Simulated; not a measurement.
# CdCrF6, r2SCAN: a self-consistent calculation at fixed positions

Program: an electronic-structure code (development build), plane waves with its own PAW datasets. The cell matches entry 1525283 of the Crystallography Open Database, at 0.980 times its volume per atom.

## Input

Lengths are in Å, energies in eV and positions fractional. Keys for the starting density, mixing and convergence are left out.

```yaml
crystal:
  lattice:
    - [2.55275595, 1.47383415, 4.66019009]
    - [-2.55275595, 1.47383415, 4.66019009]
    - [0.0, -2.94766829, 4.66019009]
  atoms:
    - { symbol: Cd, position: [0.5, 0.5, 0.5] }
    - { symbol: Cr, position: [0.0, 0.0, 0.0], spin: -0.67 }
    - { symbol: F, position: [0.22, 0.63, 0.925] }
    - { symbol: F, position: [0.925, 0.22, 0.63] }
    - { symbol: F, position: [0.63, 0.925, 0.22] }
    - { symbol: F, position: [0.78, 0.37, 0.075] }
    - { symbol: F, position: [0.075, 0.78, 0.37] }
    - { symbol: F, position: [0.37, 0.075, 0.78] }
kpoints:
  mp_grid: { grid: [4, 4, 4], shift: [0.5, 0.5, 0.5] }
magnetization:
  spin_polarized: true
scf:
  occupations: { method: fermi_dirac }
hamiltonian:
  pseudopotentials: { kind: paw }
  xc: r2scan
basis:
  ecutwfc: 500
```

## Result

- Free energy: -16513.2735 eV per cell, -2064.1592 eV per atom (its zero depends on the PAW datasets)
- Valence electrons: 76
- Spin: collinear
- Total spin moment of the cell: about -2.0 μB

Electrons near each atom are the smooth valence density's integral over a sphere (radii in Å: Cd 1.40, Cr 1.40, F 0.96). The spheres may overlap, only waves up to 11 Å⁻¹ are summed, and the values aren't ionic charges. The spin moments are the program's own, from other spheres that don't overlap.

| Atom | Electrons | Spin moment, μB |
|---|---|---|
| Cd 1 | 18.58 | 0.00 |
| Cr 2 | 15.03 | -1.64 |
| F 3 | 6.74 | -0.01 |
| F 4 | 6.74 | -0.01 |
| F 5 | 6.74 | -0.01 |
| F 6 | 6.74 | -0.01 |
| F 7 | 6.74 | -0.01 |
| F 8 | 6.74 | -0.01 |

Long-wave Fourier components of the smooth valence density, as its integral over the cell times exp(-iG·r), in electrons:

| h k l | d, Å | Re | Im |
|---|---|---|---|
| 1 1 1 | 4.660 | 0.77 | 0.00 |
| 0 0 1 | 4.216 | -0.20 | 0.00 |
| 0 1 0 | 4.216 | -0.20 | 0.00 |
| 1 0 0 | 4.216 | -0.20 | 0.00 |
| 1 1 0 | 3.737 | 28.4 | 0.00 |
| 0 1 1 | 3.737 | 28.4 | 0.00 |
| 1 0 1 | 3.737 | 28.4 | 0.00 |
| 1 1 2 | 2.742 | 19.8 | 0.00 |
| 1 2 1 | 2.742 | 19.8 | 0.00 |
| 2 1 1 | 2.742 | 19.8 | 0.00 |
| 0 1 -1 | 2.553 | 6.21 | 0.00 |
| 1 0 -1 | 2.553 | 6.21 | 0.00 |
| 1 -1 0 | 2.553 | 6.21 | 0.00 |
| 2 2 1 | 2.363 | -6.49 | 0.00 |

This state isn't known to be the ground state.
